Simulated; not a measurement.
# TlClO4, PBEsol: a self-consistent calculation at fixed positions

Program: an electronic-structure code (development build), plane waves with its own PAW datasets. The cell is strained, with displaced atoms. It was generated, and needn't be a real material.

## Input

Lengths are in Å, energies in eV and positions fractional. Keys for the starting density, mixing and convergence are left out.

```yaml
crystal:
  lattice:
    - [0.006142, 3.892987, 3.8424]
    - [3.927454, 0.013038, 3.835504]
    - [3.934248, 3.892884, 0.006244]
  atoms:
    - { symbol: Tl, position: [0.483668, 0.511208, 0.497471] }
    - { symbol: Cl, position: [0.017034, 0.040416, 0.944522] }
    - { symbol: O, position: [0.132727, 0.140515, 0.097192] }
    - { symbol: O, position: [0.59977, 0.121805, 0.132284] }
    - { symbol: O, position: [0.090149, 0.105961, 0.662336] }
    - { symbol: O, position: [0.119209, 0.6278, 0.142106] }
kpoints:
  mp_grid: { grid: [4, 4, 4], shift: [0.5, 0.0, 0.5] }
magnetization:
  spin_polarized: false
scf:
  occupations: { method: fermi_dirac }
  lower_state_search: "off"
hamiltonian:
  pseudopotentials: { kind: paw }
  xc: pbesol
basis:
  ecutwfc: 420
```

## Result

- Free energy: -14586.3609 eV per cell, -2431.0602 eV per atom (its zero depends on the PAW datasets)
- Energy extrapolated to zero smearing: -14586.3553 eV per cell
- Valence electrons: 44
- k-points at the start of the run: 32
- Spin: not polarised

Electrons near each atom are the smooth valence density's integral over a sphere (radii in Å: Tl 1.40, Cl 1.28, O 0.95). The spheres may overlap, only waves up to 11 Å⁻¹ are summed, and the values aren't ionic charges.

| Atom | Electrons |
|---|---|
| Tl 1 | 11.07 |
| Cl 2 | 8.65 |
| O 3 | 5.51 |
| O 4 | 5.36 |
| O 5 | 6.16 |
| O 6 | 5.39 |

Long-wave Fourier components of the smooth valence density, as its integral over the cell times exp(-iG·r), in electrons:

| h k l | d, Å | Re | Im |
|---|---|---|---|
| 1 1 1 | 4.493 | 2.19 | 7.31 |
| 1 0 0 | 4.484 | 2.67 | -8.58 |
| 0 0 1 | 4.483 | 3.52 | -5.29 |
| 0 1 0 | 4.473 | 2.57 | -7.55 |
| 0 1 1 | 3.928 | 14.3 | -0.22 |
| 1 0 1 | 3.886 | 12.4 | 1.89 |
| 1 1 0 | 3.836 | 12.3 | -0.63 |
| 1 1 2 | 2.767 | 8.68 | 0.51 |
| 1 -1 0 | 2.758 | 8.81 | 1.31 |
| 1 0 -1 | 2.744 | 8.80 | -3.57 |
| 1 2 1 | 2.744 | 8.65 | 1.41 |
| 2 1 1 | 2.735 | 8.63 | 0.60 |
| 0 1 -1 | 2.725 | 8.25 | -4.64 |
| 1 2 2 | 2.364 | -7.70 | 5.91 |

This state isn't known to be the ground state.
